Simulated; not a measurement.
# Rb2S6Fe4, r2SCAN +U: a self-consistent calculation at fixed positions

Program: an electronic-structure code (development build), plane waves with its own PAW datasets. The cell is a crystal's, with a point defect. It was generated, and needn't be a real material.

## Input

Lengths are in Å, energies in eV and positions fractional. Keys for the starting density, mixing and convergence are left out.

```yaml
crystal:
  lattice:
    - [4.749061, 5.750989, -0.010456]
    - [4.675754, -5.690871, 0.044172]
    - [-0.019911, 0.026457, -5.542098]
  atoms:
    - { symbol: Rb, position: [0.679553, 0.32696, 0.779616] }
    - { symbol: Rb, position: [0.338212, 0.679549, 0.25182] }
    - { symbol: S, position: [0.869548, 0.844947, 0.983965] }
    - { symbol: Fe, position: [0.142849, 0.14701, 0.499369] }
    - { symbol: Fe, position: [0.179093, 0.126266, 0.993883] }
    - { symbol: Fe, position: [0.828055, 0.817711, 0.507226] }
    - { symbol: S, position: [0.120635, 0.884649, 0.737586] }
    - { symbol: S, position: [0.881501, 0.101289, 0.253618] }
    - { symbol: S, position: [0.617856, 0.838338, 0.746195] }
    - { symbol: S, position: [0.375303, 0.156396, 0.223465] }
    - { symbol: Fe, position: [0.841102, 0.59606, 0.256794] }
    - { symbol: S, position: [0.171364, 0.415466, 0.730107] }
kpoints:
  mp_grid: { grid: [3, 3, 3], shift: [0.0, 0.5, 0.5] }
magnetization:
  spin_polarized: false
scf:
  occupations: { method: cold, width: 0.0213 }
  lower_state_search: "off"
hamiltonian:
  pseudopotentials: { kind: paw }
  xc: r2scan
  hubbard:
    projectors: all-electron-ortho-atomic
    sites: [{ species: Fe, l: d, u_eff: 3.52 }]
basis:
  ecutwfc: 500
```

## Result

- Free energy: -29919.2332 eV per cell, -2493.2694 eV per atom (its zero depends on the PAW datasets)
- Energy extrapolated to zero smearing: -29919.2332 eV per cell
- Valence electrons: 118
- k-points at the start of the run: 14
- Spin: not polarised

Electrons near each atom are the smooth valence density's integral over a sphere (radii in Å: Rb 1.40, S 1.32, Fe 1.40). The spheres may overlap, only waves up to 11 Å⁻¹ are summed, and the values aren't ionic charges.

| Atom | Electrons |
|---|---|
| Rb 1 | 7.45 |
| Rb 2 | 7.45 |
| S 3 | 5.34 |
| Fe 4 | 15.64 |
| Fe 5 | 16.03 |
| Fe 6 | 15.94 |
| S 7 | 5.45 |
| S 8 | 5.31 |
| S 9 | 5.40 |
| S 10 | 5.70 |
| Fe 11 | 15.40 |
| S 12 | 5.23 |

Eigenvalues of the Hubbard occupation matrices (for one spin):

- Fe 4 3d: 0.23 0.26 0.91 0.95 0.98
- Fe 5 3d: 0.24 0.31 0.91 0.94 0.98
- Fe 6 3d: 0.18 0.52 0.81 0.95 0.97
- Fe 11 3d: 0.09 0.44 0.95 0.97 0.98

Long-wave Fourier components of the smooth valence density, as the integral over the cell of the density times exp(-iG·r), in electrons:

| h k l | d, Å | Re | Im |
|---|---|---|---|
| 1 0 0 | 7.320 | 29.6 | -0.26 |
| 0 1 0 | 7.229 | 18.7 | 1.62 |
| 1 -1 0 | 5.720 | 42.7 | -15.1 |
| 0 0 1 | 5.542 | -9.58 | -7.97 |
| 1 1 0 | 4.712 | -21.3 | -15.0 |
| 0 1 -1 | 4.423 | -9.28 | -17.4 |
| 1 0 1 | 4.420 | -3.89 | -14.2 |
| 1 0 -1 | 4.417 | -12.2 | -5.99 |
| 0 1 1 | 4.373 | 6.26 | -2.23 |
| 1 -1 1 | 3.999 | -18.3 | -5.42 |
| 1 -1 -1 | 3.961 | -3.09 | -5.89 |
| 2 0 0 | 3.660 | -29.9 | 1.00 |
| 0 2 0 | 3.614 | -14.7 | -20.7 |
| 1 1 -1 | 3.603 | 11.8 | -14.5 |

A later search on this cell and these settings reached a state 2.3 meV per atom lower, so the state above isn't the ground state. Spin polarisation was switched off, and a magnetic state may lie much lower.
